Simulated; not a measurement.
# MnSe, PBE: a self-consistent calculation at fixed positions

Program: an electronic-structure code (development build), plane waves with its own PAW datasets. The cell is a known structure type with other elements put in, then strained and with its atoms displaced. It was generated, and needn't be a real material.

## Input

Lengths are in Å, energies in eV and positions fractional. Keys for the starting density, mixing and convergence are left out.

```yaml
crystal:
  lattice:
    - [0.080542, 2.695555, 2.757664]
    - [2.776272, 0.007382, 2.830824]
    - [2.674574, 2.667017, 0.10908]
  atoms:
    - { symbol: Mn, position: [0.07167, 0.925077, 0.045625] }
    - { symbol: Se, position: [0.569816, 0.525104, 0.452684] }
kpoints:
  mp_grid: { grid: [6, 6, 6], shift: [0.0, 0.0, 0.5] }
magnetization:
  spin_polarized: false
scf:
  occupations: { method: fermi_dirac }
  lower_state_search: "off"
hamiltonian:
  pseudopotentials: { kind: paw }
  xc: pbe
basis:
  ecutwfc: 420
```

## Result

- Free energy: -9366.7040 eV per cell, -4683.3520 eV per atom (its zero depends on the PAW datasets)
- Energy extrapolated to zero smearing: -9366.5993 eV per cell
- Valence electrons: 31
- k-points at the start of the run: 108
- Spin: not polarised

Electrons near each atom are the smooth valence density's integral over a sphere (radii in Å: Mn 1.40, Se 1.40). The spheres may overlap, only waves up to 11 Å⁻¹ are summed, and the values aren't ionic charges.

| Atom | Electrons |
|---|---|
| Mn 1 | 14.19 |
| Se 2 | 15.06 |

Long-wave Fourier components of the smooth valence density, as its integral over the cell times exp(-iG·r), in electrons:

| h k l | d, Å | Re | Im |
|---|---|---|---|
| 1 1 1 | 3.192 | -0.40 | 0.50 |
| 0 1 0 | 3.181 | -1.58 | 6.74 |
| 1 0 0 | 3.069 | -0.49 | 0.08 |
| 0 0 1 | 3.026 | -0.43 | -6.24 |
| 1 1 0 | 2.735 | 18.2 | -5.46 |
| 0 1 1 | 2.681 | 19.4 | 3.16 |
| 1 0 1 | 2.677 | 17.0 | -7.91 |
| 1 2 1 | 1.982 | 14.2 | -1.85 |
| 2 1 1 | 1.926 | 11.0 | -9.80 |
| 1 -1 0 | 1.903 | 11.4 | -7.77 |
| 0 1 -1 | 1.900 | 11.8 | 1.72 |
| 1 1 2 | 1.886 | 13.4 | -3.76 |
| 1 0 -1 | 1.853 | 12.2 | -5.95 |
| 2 2 1 | 1.679 | 1.92 | 3.42 |

This state isn't known to be the ground state.
